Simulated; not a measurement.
# CoFe, revPBE: a self-consistent calculation at fixed positions

Program: an electronic-structure code (development build), plane waves with its own PAW datasets. The cell is a known structure type with other elements put in, at an estimated volume, with no exact symmetry. It was generated, and needn't be a real material.

## Input

Lengths are in Å, energies in eV and positions fractional. Keys for the starting density, mixing and convergence are left out.

```yaml
crystal:
  lattice:
    - [2.61340391, 0.06524599, 0.11626151]
    - [-1.3446508, 2.20038269, 0.00656144]
    - [-0.13952908, -0.00383499, 3.98408368]
  atoms:
    - { symbol: Co, position: [0.31511041, 0.640680349, 0.221029972], spin: 2.68, spin_axis: [0.0, 0.0, 1.0] }
    - { symbol: Fe, position: [0.665244163, 0.327255785, 0.748206576], spin: 3.57, spin_axis: [0.35862, 0.0, -0.93348] }
kpoints:
  mp_grid: { grid: [8, 8, 5], shift: [0.0, 0.5, 0.5] }
magnetization:
  noncollinear: true
  spin_orbit: false
scf:
  occupations: { method: methfessel_paxton, width: 0.0276 }
hamiltonian:
  pseudopotentials: { kind: paw }
  xc: revpbe
basis:
  ecutwfc: 420
```

## Result

The moments were held by a constraint that the input above leaves out: spin_locking {"lock_directions": true}.

- Free energy: -9613.0177 eV per cell, -4806.5088 eV per atom (its zero depends on the PAW datasets)
- Energy extrapolated to zero smearing: -9613.0176 eV per cell
- Valence electrons: 33
- k-points at the start of the run: 160
- Spin: spinor wavefunctions
- Total spin moment of the cell: about (0.8, 0.0, -2.0) μB

Electrons near each atom are the smooth valence density's integral over a sphere (radii in Å: Co 1.39, Fe 1.40). The spheres may overlap, only waves up to 11 Å⁻¹ are summed, and the values aren't ionic charges. The spin moments are the program's own, under a smooth weight round each atom that overlaps its neighbours', so an atom can show some of a neighbour's spin and they needn't add up to the total.

| Atom | Electrons | Spin moment (x, y, z), μB |
|---|---|---|
| Co 1 | 16.94 | 0.01, 0.00, -0.03 |
| Fe 2 | 15.91 | 0.76, 0.00, -1.97 |

Long-wave Fourier components of the smooth valence density, as its integral over the cell times exp(-iG·r), in electrons:

| h k l | d, Å | Re | Im |
|---|---|---|---|
| 0 0 1 | 3.985 | 2.43 | -0.89 |
| 1 0 0 | 2.267 | -8.93 | -1.62 |
| 1 -1 0 | 2.249 | -9.66 | 1.42 |
| 0 1 0 | 2.233 | -10.9 | -0.10 |
| 0 0 2 | 1.992 | -17.2 | -3.57 |
| 1 0 1 | 1.989 | -16.3 | -2.16 |
| 0 1 1 | 1.972 | 13.4 | 3.42 |
| 1 -1 -1 | 1.964 | -15.9 | 1.68 |
| 1 -1 1 | 1.953 | 14.3 | 1.49 |
| 1 0 -1 | 1.952 | 14.8 | -1.14 |
| 0 1 -1 | 1.925 | -15.1 | -0.63 |
| 1 0 2 | 1.513 | 3.50 | 2.01 |
| 0 1 2 | 1.508 | 8.85 | 1.83 |
| 1 -1 -2 | 1.496 | 4.01 | -2.02 |
